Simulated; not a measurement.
# Zn3Pr3, PBE: a self-consistent calculation at fixed positions

Program: an electronic-structure code (development build), plane waves with its own PAW datasets. The cell is a slab in vacuum. It was generated, and needn't be a real material.

## Input

Lengths are in Å, energies in eV and positions fractional. Keys for the starting density, mixing and convergence are left out.

```yaml
crystal:
  lattice:
    - [3.753719, 0.0, 0.0]
    - [-0.002557, 5.294152, 0.0]
    - [0.0, 0.0, 20.205723]
  atoms:
    - { symbol: Zn, position: [0.380887, 0.735281, 0.055282] }
    - { symbol: Zn, position: [0.570551, 0.291435, 0.201888] }
    - { symbol: Zn, position: [0.522169, 0.746792, 0.325021] }
    - { symbol: Pr, position: [0.999802, 0.290825, 0.0702] }
    - { symbol: Pr, position: [0.017667, 0.728404, 0.1934] }
    - { symbol: Pr, position: [0.953199, 0.306248, 0.322582] }
kpoints:
  mp_grid: { grid: [5, 4, 1], shift: [0.5, 0.5, 0.0] }
magnetization:
  spin_polarized: false
scf:
  occupations: { method: fermi_dirac }
  lower_state_search: "off"
hamiltonian:
  pseudopotentials: { kind: paw }
  xc: pbe
basis:
  ecutwfc: 420
```

## Result

- Free energy: -30757.6752 eV per cell, -5126.2792 eV per atom (its zero depends on the PAW datasets)
- Energy extrapolated to zero smearing: -30756.9266 eV per cell
- Valence electrons: 75
- k-points at the start of the run: 10
- Spin: not polarised

Electrons near each atom are the smooth valence density's integral over a sphere (radii in Å: Zn 1.40, Pr 1.40). The spheres may overlap, only waves up to 11 Å⁻¹ are summed, and the values aren't ionic charges.

| Atom | Electrons |
|---|---|
| Zn 1 | 11.13 |
| Zn 2 | 11.27 |
| Zn 3 | 11.12 |
| Pr 4 | 10.43 |
| Pr 5 | 10.44 |
| Pr 6 | 10.44 |

Long-wave Fourier components of the smooth valence density, as its integral over the cell times exp(-iG·r), in electrons:

| h k l | d, Å | Re | Im |
|---|---|---|---|
| 0 0 1 | 20.206 | 19.7 | -54.8 |
| 0 0 2 | 10.103 | -16.2 | -12.2 |
| 0 0 3 | 6.735 | 11.4 | -3.97 |
| 0 1 0 | 5.294 | -11.0 | 2.38 |
| 0 1 1 | 5.121 | -2.67 | 9.24 |
| 0 1 -1 | 5.121 | -3.00 | -7.37 |
| 0 0 4 | 5.051 | -0.42 | -19.5 |
| 0 1 2 | 4.689 | 1.06 | 5.28 |
| 0 1 -2 | 4.689 | 4.87 | 1.13 |
| 0 1 3 | 4.162 | 2.07 | 6.09 |
| 0 1 -3 | 4.162 | -3.99 | 5.93 |
| 0 0 5 | 4.041 | -2.05 | -2.93 |
| 1 0 0 | 3.754 | -3.43 | 0.25 |
| 1 0 1 | 3.691 | 5.14 | -3.75 |

This state isn't known to be the ground state.
